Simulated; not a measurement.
# ClCs, PBEsol: a self-consistent calculation at fixed positions

Program: an electronic-structure code (development build), plane waves with its own PAW datasets. The cell is a known structure type with other elements put in, then strained and with its atoms displaced. It was generated, and needn't be a real material.

## Input

Lengths are in Å, energies in eV and positions fractional. Keys for the starting density, mixing and convergence are left out.

```yaml
crystal:
  lattice:
    - [-0.016047, 3.384723, 3.317173]
    - [3.376128, -0.037795, 3.338921]
    - [3.365471, 3.395814, -0.027138]
  atoms:
    - { symbol: Cl, position: [0.506432, 0.487233, 0.496084] }
    - { symbol: Cs, position: [0.016019, 0.985272, 0.011055] }
kpoints:
  mp_grid: { grid: [5, 5, 5], shift: [0.0, 0.5, 0.5] }
magnetization:
  spin_polarized: false
scf:
  occupations: { method: cold, width: 0.0205 }
  lower_state_search: "off"
hamiltonian:
  pseudopotentials: { kind: paw }
  xc: pbesol
basis:
  ecutwfc: 420
```

## Result

- Free energy: -6650.5231 eV per cell, -3325.2616 eV per atom (its zero depends on the PAW datasets)
- Energy extrapolated to zero smearing: -6650.5231 eV per cell
- Valence electrons: 16
- k-points at the start of the run: 63
- Spin: not polarised

Electrons near each atom are the smooth valence density's integral over a sphere (radii in Å: Cl 1.28, Cs 1.40). The spheres may overlap, only waves up to 11 Å⁻¹ are summed, and the values aren't ionic charges.

| Atom | Electrons |
|---|---|
| Cl 1 | 6.21 |
| Cs 2 | 6.70 |

Long-wave Fourier components of the smooth valence density, as its integral over the cell times exp(-iG·r), in electrons:

| h k l | d, Å | Re | Im |
|---|---|---|---|
| 0 1 0 | 3.925 | -0.24 | 0.04 |
| 0 0 1 | 3.909 | -0.25 | -0.43 |
| 1 0 0 | 3.892 | -0.26 | -0.26 |
| 1 1 1 | 3.867 | -0.25 | -0.66 |
| 1 0 1 | 3.409 | 7.96 | -0.70 |
| 0 1 1 | 3.379 | 7.89 | 0.53 |
| 1 1 0 | 3.341 | 7.79 | 0.14 |
| 1 -1 0 | 2.409 | 3.92 | -0.59 |
| 0 1 -1 | 2.404 | 3.91 | 0.39 |
| 1 1 2 | 2.390 | 3.85 | -0.03 |
| 1 0 -1 | 2.378 | 3.81 | -0.20 |
| 1 2 1 | 2.374 | 3.77 | 0.35 |
| 2 1 1 | 2.369 | 3.75 | -0.21 |
| 1 -1 1 | 2.063 | -0.74 | -0.06 |

This state isn't known to be the ground state.
